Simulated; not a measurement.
# B2LuRh2, r2SCAN: a self-consistent calculation at fixed positions

Program: an electronic-structure code (development build), plane waves with its own PAW datasets. The cell is a known structure type with other elements put in, then strained and with its atoms displaced. It was generated, and needn't be a real material.

## Input

Lengths are in Å, energies in eV and positions fractional. Keys for the starting density, mixing and convergence are left out.

```yaml
crystal:
  lattice:
    - [-0.015644, 3.592394, -0.012522]
    - [3.561597, -0.015644, -0.012853]
    - [1.78875, 1.803742, -4.397569]
  atoms:
    - { symbol: B, position: [0.306017, 0.348719, 0.286833] }
    - { symbol: B, position: [0.624066, 0.668237, 0.748781] }
    - { symbol: Lu, position: [0.949798, 0.011882, 0.018988] }
    - { symbol: Rh, position: [0.748643, 0.225989, 0.504816] }
    - { symbol: Rh, position: [0.266969, 0.810541, 0.476617] }
kpoints:
  mp_grid: { grid: [5, 6, 4], shift: [0.0, 0.0, 0.5] }
magnetization:
  spin_polarized: false
scf:
  occupations: { method: fermi_dirac }
  lower_state_search: "off"
hamiltonian:
  pseudopotentials: { kind: paw }
  xc: r2scan
basis:
  ecutwfc: 500
```

## Result

- Free energy: -27887.7176 eV per cell, -5577.5435 eV per atom (its zero depends on the PAW datasets)
- Energy extrapolated to zero smearing: -27887.6923 eV per cell
- Valence electrons: 65
- k-points at the start of the run: 60
- Spin: not polarised

Electrons near each atom are the smooth valence density's integral over a sphere (radii in Å: B 1.15, Lu 1.40, Rh 1.40). The spheres may overlap, only waves up to 11 Å⁻¹ are summed, and the values aren't ionic charges.

| Atom | Electrons |
|---|---|
| B 1 | 3.87 |
| B 2 | 3.29 |
| Lu 3 | 23.23 |
| Rh 4 | 17.58 |
| Rh 5 | 17.56 |

Long-wave Fourier components of the smooth valence density, as its integral over the cell times exp(-iG·r), in electrons:

| h k l | d, Å | Re | Im |
|---|---|---|---|
| 0 0 1 | 4.385 | -7.07 | -3.99 |
| 1 0 1 | 3.332 | 14.7 | 3.30 |
| 1 0 0 | 3.316 | 14.3 | 5.34 |
| 0 1 1 | 3.308 | 11.3 | -2.88 |
| 0 1 0 | 3.291 | 22.5 | -1.98 |
| 1 -1 0 | 2.540 | -1.60 | 5.30 |
| 1 1 1 | 2.518 | -0.38 | 3.87 |
| 1 0 2 | 2.275 | 17.2 | 1.22 |
| 0 1 2 | 2.268 | 15.9 | -4.63 |
| 1 0 -1 | 2.260 | 16.4 | 6.11 |
| 0 1 -1 | 2.252 | 9.98 | 1.67 |
| 1 -1 -1 | 2.198 | 27.0 | 6.73 |
| 1 -1 1 | 2.198 | 27.5 | 5.42 |
| 1 1 2 | 2.193 | 29.0 | -0.74 |

This state isn't known to be the ground state.
